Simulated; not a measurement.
# Li2SnZn, r2SCAN: a self-consistent calculation at fixed positions

Program: an electronic-structure code (development build), plane waves with its own PAW datasets. The cell is disordered. It was generated, and needn't be a real material.

## Input

Lengths are in Å, energies in eV and positions fractional. Keys for the starting density, mixing and convergence are left out.

```yaml
crystal:
  lattice:
    - [4.337223, 0.881734, -0.349475]
    - [0.26025, 4.500136, 0.384548]
    - [0.142399, -0.537221, 3.966545]
  atoms:
    - { symbol: Li, position: [0.439942, 0.769656, 0.373134] }
    - { symbol: Li, position: [0.791462, 0.556914, 0.883554] }
    - { symbol: Sn, position: [0.096886, 0.987028, 0.860003] }
    - { symbol: Zn, position: [0.711357, 0.203957, 0.34838] }
kpoints:
  mp_grid: { grid: [4, 4, 5], shift: [0.0, 0.0, 0.0] }
magnetization:
  spin_polarized: false
scf:
  occupations: { method: fermi_dirac, width: 0.0155 }
  lower_state_search: "off"
hamiltonian:
  pseudopotentials: { kind: paw }
  xc: r2scan
basis:
  ecutwfc: 500
```

## Result

- Free energy: -9773.7830 eV per cell, -2443.4457 eV per atom (its zero depends on the PAW datasets)
- Energy extrapolated to zero smearing: -9773.7817 eV per cell
- Valence electrons: 32
- k-points at the start of the run: 42
- Spin: not polarised

Electrons near each atom are the smooth valence density's integral over a sphere (radii in Å: Li 1.40, Sn 1.40, Zn 1.40). The spheres may overlap, only waves up to 11 Å⁻¹ are summed, and the values aren't ionic charges.

| Atom | Electrons |
|---|---|
| Li 1 | 2.91 |
| Li 2 | 2.83 |
| Sn 3 | 12.35 |
| Zn 4 | 11.21 |

Long-wave Fourier components of the smooth valence density, as its integral over the cell times exp(-iG·r), in electrons:

| h k l | d, Å | Re | Im |
|---|---|---|---|
| 0 1 0 | 4.382 | 11.5 | -5.71 |
| 1 0 0 | 4.294 | 4.73 | 4.93 |
| 0 0 1 | 3.994 | 0.91 | -0.22 |
| 1 1 0 | 3.529 | 15.3 | -3.60 |
| 1 0 -1 | 3.016 | -1.65 | -14.3 |
| 0 1 -1 | 2.998 | 8.56 | 1.30 |
| 0 1 1 | 2.907 | -3.82 | 7.09 |
| 1 0 1 | 2.841 | 14.9 | 2.27 |
| 1 -1 0 | 2.749 | -2.95 | -4.61 |
| 1 1 -1 | 2.748 | -6.85 | -3.03 |
| 1 1 1 | 2.552 | 4.59 | -6.03 |
| 1 -1 -1 | 2.285 | 2.43 | -14.7 |
| 1 -1 1 | 2.245 | 12.8 | 5.10 |
| 0 2 0 | 2.191 | -0.33 | -3.32 |

This state isn't known to be the ground state.
